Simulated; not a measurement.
# TbSn6Mn6, r2SCAN: a self-consistent calculation at fixed positions

Program: an electronic-structure code (development build), plane waves with its own PAW datasets. The cell is strained, with displaced atoms. It was generated, and needn't be a real material.

## Input

Lengths are in Å, energies in eV and positions fractional. Keys for the starting density, mixing and convergence are left out.

```yaml
crystal:
  lattice:
    - [2.661715, 4.654454, 0.007913]
    - [-2.652955, 4.649396, 0.018075]
    - [-0.01658, 0.024482, 8.740975]
  atoms:
    - { symbol: Tb, position: [0.008605, 0.964334, 0.995559] }
    - { symbol: Sn, position: [0.326463, 0.345368, 0.492911] }
    - { symbol: Sn, position: [0.661488, 0.666121, 0.500841] }
    - { symbol: Sn, position: [0.277818, 0.331035, 0.999953] }
    - { symbol: Sn, position: [0.634323, 0.692986, 0.994245] }
    - { symbol: Sn, position: [0.014671, 0.978036, 0.672216] }
    - { symbol: Sn, position: [0.009587, 0.025175, 0.323446] }
    - { symbol: Mn, position: [0.490037, 0.511651, 0.752517] }
    - { symbol: Mn, position: [0.547207, 0.967194, 0.739647] }
    - { symbol: Mn, position: [0.995352, 0.516318, 0.766426] }
    - { symbol: Mn, position: [0.023128, 0.486722, 0.23746] }
    - { symbol: Mn, position: [0.461781, 0.020697, 0.246077] }
    - { symbol: Mn, position: [0.494017, 0.514018, 0.266787] }
kpoints:
  mp_grid: { grid: [4, 4, 2], shift: [0.5, 0.0, 0.0] }
magnetization:
  spin_polarized: false
scf:
  occupations: { method: fermi_dirac }
  lower_state_search: standard
hamiltonian:
  pseudopotentials: { kind: paw }
  xc: r2scan
basis:
  ecutwfc: 500
```

## Result

- Free energy: -69601.1556 eV per cell, -5353.9350 eV per atom (its zero depends on the PAW datasets)
- Energy extrapolated to zero smearing: -69600.7989 eV per cell
- Valence electrons: 193
- k-points at the start of the run: 16
- Spin: not polarised

Electrons near each atom are the smooth valence density's integral over a sphere (radii in Å: Tb 1.40, Sn 1.40, Mn 1.40). The spheres may overlap, only waves up to 11 Å⁻¹ are summed, and the values aren't ionic charges.

| Atom | Electrons |
|---|---|
| Tb 1 | 17.03 |
| Sn 2 | 12.49 |
| Sn 3 | 12.50 |
| Sn 4 | 12.71 |
| Sn 5 | 12.65 |
| Sn 6 | 12.49 |
| Sn 7 | 12.51 |
| Mn 8 | 14.71 |
| Mn 9 | 14.82 |
| Mn 10 | 14.86 |
| Mn 11 | 14.87 |
| Mn 12 | 14.84 |
| Mn 13 | 14.76 |

Long-wave Fourier components of the smooth valence density, as its integral over the cell times exp(-iG·r), in electrons:

| h k l | d, Å | Re | Im |
|---|---|---|---|
| 0 0 1 | 8.741 | 6.57 | 0.32 |
| 1 1 0 | 4.652 | -12.7 | -1.37 |
| 1 0 0 | 4.619 | -7.85 | -7.52 |
| 0 1 0 | 4.611 | -10.2 | 7.50 |
| 0 0 2 | 4.370 | -29.9 | 3.48 |
| 1 1 1 | 4.116 | -5.99 | 1.34 |
| 1 1 -1 | 4.097 | 3.53 | 0.13 |
| 0 1 1 | 4.089 | -4.48 | 3.41 |
| 1 0 -1 | 4.085 | 18.9 | -2.96 |
| 1 0 1 | 4.083 | 1.44 | -2.06 |
| 0 1 -1 | 4.068 | 14.9 | 3.03 |
| 1 1 2 | 3.194 | 6.28 | 3.91 |
| 0 1 2 | 3.182 | 8.57 | -4.30 |
| 1 1 -2 | 3.176 | 3.05 | -3.51 |

This state isn't known to be the ground state.
